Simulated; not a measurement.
# O6Tl6F2C2, r2SCAN: a self-consistent calculation at fixed positions

Program: an electronic-structure code (development build), plane waves with its own PAW datasets. The cell is a slab in vacuum. It was generated, and needn't be a real material.

## Input

Lengths are in Å, energies in eV and positions fractional. Keys for the starting density, mixing and convergence are left out.

```yaml
crystal:
  lattice:
    - [6.12771, 0.0, 0.0]
    - [0.030359, -12.96213, 0.0]
    - [0.0, 0.0, 15.379584]
  atoms:
    - { symbol: O, position: [0.251731, 0.591397, 0.043258] }
    - { symbol: O, position: [0.750904, 0.911979, 0.204572] }
    - { symbol: O, position: [0.256017, 0.494416, 0.156927] }
    - { symbol: O, position: [0.751313, 0.007418, 0.087673] }
    - { symbol: O, position: [0.248186, 0.660856, 0.174235] }
    - { symbol: O, position: [0.750854, 0.843143, 0.070829] }
    - { symbol: Tl, position: [0.245024, 0.082854, 0.085572] }
    - { symbol: Tl, position: [0.749474, 0.425315, 0.161825] }
    - { symbol: Tl, position: [0.248094, 0.796115, 0.021152] }
    - { symbol: Tl, position: [0.749301, 0.706084, 0.219738] }
    - { symbol: F, position: [0.002932, 0.25169, 0.11976] }
    - { symbol: F, position: [0.494243, 0.247784, 0.11948] }
    - { symbol: C, position: [0.242865, 0.577934, 0.123634] }
    - { symbol: C, position: [0.751421, 0.92311, 0.119347] }
    - { symbol: Tl, position: [0.247365, 0.377832, 0.018661] }
    - { symbol: Tl, position: [0.747469, 0.125805, 0.230267] }
kpoints:
  mp_grid: { grid: [3, 2, 1], shift: [0.5, 0.5, 0.0] }
magnetization:
  spin_polarized: false
scf:
  occupations: { method: cold, width: 0.1257 }
  lower_state_search: "off"
hamiltonian:
  pseudopotentials: { kind: paw }
  xc: r2scan
basis:
  ecutwfc: 500
```

## Result

- Free energy: -74282.2502 eV per cell, -4642.6406 eV per atom (its zero depends on the PAW datasets)
- Energy extrapolated to zero smearing: -74282.2502 eV per cell
- Valence electrons: 136
- k-points at the start of the run: 3
- Spin: not polarised

Electrons near each atom are the smooth valence density's integral over a sphere (radii in Å: O 0.95, Tl 1.40, F 0.96, C 1.06). The spheres may overlap, only waves up to 11 Å⁻¹ are summed, and the values aren't ionic charges.

| Atom | Electrons |
|---|---|
| O 1 | 6.00 |
| O 2 | 5.89 |
| O 3 | 6.08 |
| O 4 | 6.08 |
| O 5 | 5.86 |
| O 6 | 5.94 |
| Tl 7 | 11.07 |
| Tl 8 | 11.06 |
| Tl 9 | 11.08 |
| Tl 10 | 11.08 |
| F 11 | 6.65 |
| F 12 | 6.64 |
| C 13 | 6.36 |
| C 14 | 6.29 |
| Tl 15 | 11.11 |
| Tl 16 | 11.09 |

Long-wave Fourier components of the smooth valence density, as its integral over the cell times exp(-iG·r), in electrons:

| h k l | d, Å | Re | Im |
|---|---|---|---|
| 0 0 1 | 15.380 | 86.2 | -83.5 |
| 0 1 0 | 12.962 | -0.09 | 0.26 |
| 0 1 1 | 9.911 | -2.57 | -2.08 |
| 0 1 -1 | 9.911 | -0.27 | 0.09 |
| 0 0 2 | 7.690 | 2.75 | -80.1 |
| 0 1 2 | 6.614 | -6.08 | 0.16 |
| 0 1 -2 | 6.614 | 6.37 | -1.06 |
| 0 2 0 | 6.481 | -4.55 | -0.55 |
| 1 0 0 | 6.128 | 0.46 | -0.39 |
| 0 2 1 | 5.972 | -12.2 | 10.5 |
| 0 2 -1 | 5.972 | 8.57 | 8.01 |
| 1 0 1 | 5.692 | 21.4 | -20.9 |
| 1 0 -1 | 5.692 | -20.3 | -20.8 |
| 1 1 0 | 5.545 | -0.25 | 23.8 |

This state isn't known to be the ground state.
